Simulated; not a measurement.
# CoN6P6H3, r2SCAN: a self-consistent calculation at fixed positions

Program: an electronic-structure code (development build), plane waves with its own PAW datasets. The cell is a known structure type with other elements put in, at an estimated volume. It was generated, and needn't be a real material.

## Input

Lengths are in Å, energies in eV and positions fractional. Keys for the starting density, mixing and convergence are left out.

```yaml
crystal:
  lattice:
    - [7.374861, 0.0, 0.0]
    - [-3.68743, 6.386818, 0.0]
    - [0.0, 0.0, 6.577672]
  atoms:
    - { symbol: Co, position: [0.0, 0.0, 0.0] }
    - { symbol: "N", position: [0.37647, 0.0, 0.32137] }
    - { symbol: "N", position: [0.0, 0.37647, 0.32137] }
    - { symbol: "N", position: [0.62353, 0.62353, 0.32137] }
    - { symbol: "N", position: [0.0, 0.62353, 0.67863] }
    - { symbol: "N", position: [0.62353, 0.0, 0.67863] }
    - { symbol: "N", position: [0.37647, 0.37647, 0.67863] }
    - { symbol: P, position: [0.23758, 0.0, 0.19419] }
    - { symbol: P, position: [0.0, 0.23758, 0.19419] }
    - { symbol: P, position: [0.76242, 0.76242, 0.19419] }
    - { symbol: P, position: [0.0, 0.76242, 0.80581] }
    - { symbol: P, position: [0.76242, 0.0, 0.80581] }
    - { symbol: P, position: [0.23758, 0.23758, 0.80581] }
    - { symbol: H, position: [0.5, 0.0, 0.5] }
    - { symbol: H, position: [0.0, 0.5, 0.5] }
    - { symbol: H, position: [0.5, 0.5, 0.5] }
kpoints:
  mp_grid: { grid: [3, 3, 3], shift: [0.0, 0.0, 0.5] }
magnetization:
  spin_polarized: false
scf:
  occupations: { method: cold, width: 0.0997 }
  lower_state_search: "off"
hamiltonian:
  pseudopotentials: { kind: paw }
  xc: r2scan
basis:
  ecutwfc: 500
```

## Result

- Free energy: -12020.5366 eV per cell, -751.2835 eV per atom (its zero depends on the PAW datasets)
- Energy extrapolated to zero smearing: -12020.5266 eV per cell
- Valence electrons: 80
- k-points at the start of the run: 7
- Spin: not polarised

Electrons near each atom are the smooth valence density's integral over a sphere (radii in Å: Co 1.39, N 1.02, P 1.39, H 0.66). The spheres may overlap, only waves up to 11 Å⁻¹ are summed, and the values aren't ionic charges.

| Atom | Electrons |
|---|---|
| Co 1 | 17.91 |
| N 2 | 5.30 |
| N 3 | 5.30 |
| N 4 | 5.30 |
| N 5 | 5.30 |
| N 6 | 5.30 |
| N 7 | 5.30 |
| P 8 | 6.34 |
| P 9 | 6.34 |
| P 10 | 6.34 |
| P 11 | 6.34 |
| P 12 | 6.34 |
| P 13 | 6.34 |
| H 14 | 0.49 |
| H 15 | 0.49 |
| H 16 | 0.49 |

Long-wave Fourier components of the smooth valence density, as its integral over the cell times exp(-iG·r), in electrons:

| h k l | d, Å | Re | Im |
|---|---|---|---|
| 0 0 1 | 6.578 | 9.20 | 0.00 |
| 0 1 0 | 6.387 | 19.8 | 0.00 |
| 1 0 0 | 6.387 | 19.8 | 0.00 |
| 1 -1 0 | 6.387 | 19.8 | 0.00 |
| 0 1 1 | 4.582 | 19.7 | 0.00 |
| 0 1 -1 | 4.582 | 19.7 | 0.00 |
| 1 0 1 | 4.582 | 19.7 | 0.00 |
| 1 0 -1 | 4.582 | 19.7 | 0.00 |
| 1 -1 1 | 4.582 | 19.7 | 0.00 |
| 1 -1 -1 | 4.582 | 19.7 | 0.00 |
| 1 1 0 | 3.687 | -1.71 | 0.00 |
| 1 -2 0 | 3.687 | -1.71 | 0.00 |
| 2 -1 0 | 3.687 | -1.71 | 0.00 |
| 0 0 2 | 3.289 | -8.17 | 0.00 |

This state isn't known to be the ground state.
